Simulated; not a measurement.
# B2Sb2, PBE0: a self-consistent calculation at fixed positions

Program: an electronic-structure code (development build), plane waves with its own PAW datasets. The cell is a known structure type with other elements put in, then strained and with its atoms displaced. It was generated, and needn't be a real material.

## Input

Lengths are in Å, energies in eV and positions fractional. Keys for the starting density, mixing and convergence are left out.

```yaml
crystal:
  lattice:
    - [8.764213, 0.038097, -0.000257]
    - [0.025904, 6.009758, -0.016219]
    - [-0.000149, -0.013833, 5.076139]
  atoms:
    - { symbol: B, position: [0.997104, 0.492891, 0.696455] }
    - { symbol: B, position: [0.481085, 0.999021, 0.294847] }
    - { symbol: Sb, position: [0.030692, 0.000748, 0.040888] }
    - { symbol: Sb, position: [0.509595, 0.510743, 0.939157] }
kpoints:
  mp_grid: { grid: [1, 2, 3], shift: [0, 0, 0] }
magnetization:
  spin_polarized: false
scf:
  occupations: { method: fermi_dirac }
hamiltonian:
  pseudopotentials: { kind: paw }
  xc: pbe0
basis:
  ecutwfc: 420
```

## Result

The hybrid ran on the mesh above. Its free energy and density were then corrected to a 2×3×4 mesh, by adding the change that a PBE run showed between the two meshes.

- Free energy: -13271.1098 eV per cell, -3317.7775 eV per atom (its zero depends on the PAW datasets)
- Valence electrons: 36
- k-points at the start of the run: 4
- Spin: not polarised

Electrons near each atom are the smooth valence density's integral over a sphere (radii in Å: B 1.15, Sb 1.40). The spheres may overlap, only waves up to 11 Å⁻¹ are summed, and the values aren't ionic charges.

| Atom | Electrons |
|---|---|
| B 1 | 1.77 |
| B 2 | 1.77 |
| Sb 3 | 12.70 |
| Sb 4 | 12.70 |

Long-wave Fourier components of the smooth valence density, as the integral over the cell of the density times exp(-iG·r), in electrons:

| h k l | d, Å | Re | Im |
|---|---|---|---|
| 1 0 0 | 8.764 | -0.22 | -2.11 |
| 0 1 0 | 6.010 | 0.05 | 0.74 |
| 0 0 1 | 5.076 | 21.6 | 1.39 |
| 1 1 0 | 4.976 | 19.4 | -4.20 |
| 1 -1 0 | 4.936 | 19.5 | -2.29 |
| 1 0 -1 | 4.393 | 1.24 | 2.06 |
| 1 0 1 | 4.393 | -0.90 | -4.93 |
| 2 0 0 | 4.382 | 25.1 | -5.06 |
| 0 1 -1 | 3.888 | 0.71 | 10.1 |
| 0 1 1 | 3.868 | 0.35 | -8.77 |
| 1 1 -1 | 3.562 | 19.5 | -4.23 |
| 2 1 0 | 3.555 | -0.65 | -1.70 |
| 1 -1 1 | 3.547 | 18.8 | -0.44 |
| 1 1 1 | 3.546 | 19.2 | -1.77 |

This state isn't known to be the ground state.
